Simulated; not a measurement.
# Sc4Pt4Pb2, HSE06: a self-consistent calculation at fixed positions

Program: an electronic-structure code (development build), plane waves with its own PAW datasets. The cell is a known structure type with other elements put in, then strained and with its atoms displaced. It was generated, and needn't be a real material.

## Input

Lengths are in Å, energies in eV and positions fractional. Keys for the starting density, mixing and convergence are left out.

```yaml
crystal:
  lattice:
    - [7.601778, -0.02612, -0.044946]
    - [-0.02612, 7.585217, 0.055046]
    - [-0.021968, 0.026904, 3.810669]
  atoms:
    - { symbol: Sc, position: [0.173228, 0.681569, 0.462519] }
    - { symbol: Sc, position: [0.320063, 0.199773, 0.487333] }
    - { symbol: Sc, position: [0.822895, 0.344134, 0.470283] }
    - { symbol: Sc, position: [0.701274, 0.808691, 0.518503] }
    - { symbol: Pt, position: [0.343482, 0.882643, 0.9753] }
    - { symbol: Pt, position: [0.137487, 0.381728, 0.964054] }
    - { symbol: Pt, position: [0.603351, 0.117013, 0.962097] }
    - { symbol: Pt, position: [0.884369, 0.616063, 0.969413] }
    - { symbol: Pb, position: [0.014433, 0.994339, 0.949015] }
    - { symbol: Pb, position: [0.510179, 0.496991, 0.972671] }
kpoints:
  mp_grid: { grid: [1, 1, 3], shift: [0, 0, 0] }
magnetization:
  spin_polarized: false
scf:
  occupations: { method: cold, width: 0.034 }
hamiltonian:
  pseudopotentials: { kind: paw }
  xc: hse06
basis:
  ecutwfc: 420
```

## Result

The hybrid ran on the mesh above. Its free energy and density were then corrected to a 3×3×5 mesh, by adding the change that a PBE run showed between the two meshes.

- Free energy: -82474.0638 eV per cell, -8247.4064 eV per atom (its zero depends on the PAW datasets)
- Valence electrons: 144
- k-points at the start of the run: 2
- Spin: not polarised

Electrons near each atom are the smooth valence density's integral over a sphere (radii in Å: Sc 1.40, Pt 1.40, Pb 1.40). The spheres may overlap, only waves up to 11 Å⁻¹ are summed, and the values aren't ionic charges.

| Atom | Electrons |
|---|---|
| Sc 1 | 9.38 |
| Sc 2 | 9.37 |
| Sc 3 | 9.28 |
| Sc 4 | 9.30 |
| Pt 5 | 17.09 |
| Pt 6 | 17.10 |
| Pt 7 | 16.98 |
| Pt 8 | 17.15 |
| Pb 9 | 12.10 |
| Pb 10 | 12.07 |

Long-wave Fourier components of the smooth valence density, as its integral over the cell times exp(-iG·r), in electrons:

| h k l | d, Å | Re | Im |
|---|---|---|---|
| 1 0 0 | 7.601 | 2.49 | -5.13 |
| 0 1 0 | 7.585 | -2.97 | 0.66 |
| 1 -1 0 | 5.387 | -13.3 | -9.51 |
| 1 1 0 | 5.351 | -16.4 | 1.69 |
| 0 0 1 | 3.810 | 40.1 | 12.3 |
| 2 0 0 | 3.801 | -3.39 | -2.10 |
| 0 2 0 | 3.792 | 4.41 | 2.88 |
| 0 1 1 | 3.424 | 1.75 | 2.41 |
| 1 0 -1 | 3.422 | 0.15 | -4.66 |
| 2 -1 0 | 3.407 | 13.0 | 2.77 |
| 1 -2 0 | 3.403 | -15.6 | -1.25 |
| 1 0 1 | 3.390 | -1.95 | -4.48 |
| 2 1 0 | 3.389 | -13.3 | -5.63 |
| 0 1 -1 | 3.385 | 1.67 | -2.60 |

This state isn't known to be the ground state.
